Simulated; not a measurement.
# RhF3, a composed functional: a self-consistent calculation at fixed positions

Program: an electronic-structure code (development build), plane waves with its own PAW datasets. The system is an isolated atom, molecule or cluster in a periodic box.

## Input

Lengths are in Å, energies in eV and positions fractional. Keys for the starting density, mixing and convergence are left out.

```yaml
crystal:
  lattice:
    - [13.154645, 0.0, 0.0]
    - [0.0, 13.154645, 0.0]
    - [0.0, 0.0, 13.154645]
  atoms:
    - { symbol: Rh, position: [0.5, 0.5, 0.5] }
    - { symbol: F, position: [0.637032171, 0.5, 0.5] }
    - { symbol: F, position: [0.431483915, 0.618673341, 0.5] }
    - { symbol: F, position: [0.431483915, 0.381326659, 0.5] }
kpoints:
  mp_grid: { grid: [1, 1, 1], shift: [0.0, 0.0, 0.0] }
magnetization:
  spin_polarized: false
scf:
  occupations: { method: cold, width: 0.0113 }
  lower_state_search: "off"
hamiltonian:
  pseudopotentials: { kind: paw }
  xc:
    exchange: { pbe: { weight: 1.0, kappa: 1.155, mu: 0.1852 } }
    correlation: pbe
basis:
  ecutwfc: 420
```

## Result

- Free energy: -8794.3378 eV per cell, -2198.5845 eV per atom (its zero depends on the PAW datasets)
- Energy extrapolated to zero smearing: -8794.3378 eV per cell
- Valence electrons: 38
- k-points at the start of the run: 1
- Spin: not polarised

Electrons near each atom are the smooth valence density's integral over a sphere (radii in Å: Rh 1.40, F 0.96). The spheres may overlap, only waves up to 11 Å⁻¹ are summed, and the values aren't ionic charges.

| Atom | Electrons |
|---|---|
| Rh 1 | 16.93 |
| F 2 | 6.66 |
| F 3 | 6.66 |
| F 4 | 6.66 |

Long-wave Fourier components of the smooth valence density, as its integral over the cell times exp(-iG·r), in electrons:

| h k l | d, Å | Re | Im |
|---|---|---|---|
| 0 0 1 | 13.155 | -37.2 | 0.00 |
| 0 1 0 | 13.155 | -33.5 | 0.00 |
| 1 0 0 | 13.155 | -33.5 | -0.54 |
| 0 1 1 | 9.302 | 32.8 | 0.00 |
| 0 1 -1 | 9.302 | 32.8 | 0.00 |
| 1 0 1 | 9.302 | 32.8 | 0.53 |
| 1 0 -1 | 9.302 | 32.8 | 0.53 |
| 1 1 0 | 9.302 | 29.5 | -1.02 |
| 1 -1 0 | 9.302 | 29.5 | -1.02 |
| 1 1 1 | 7.595 | -28.8 | 1.00 |
| 1 1 -1 | 7.595 | -28.8 | 1.00 |
| 1 -1 1 | 7.595 | -28.8 | 1.00 |
| 1 -1 -1 | 7.595 | -28.8 | 1.00 |
| 0 0 2 | 6.577 | 34.9 | 0.00 |

This state isn't known to be the ground state.
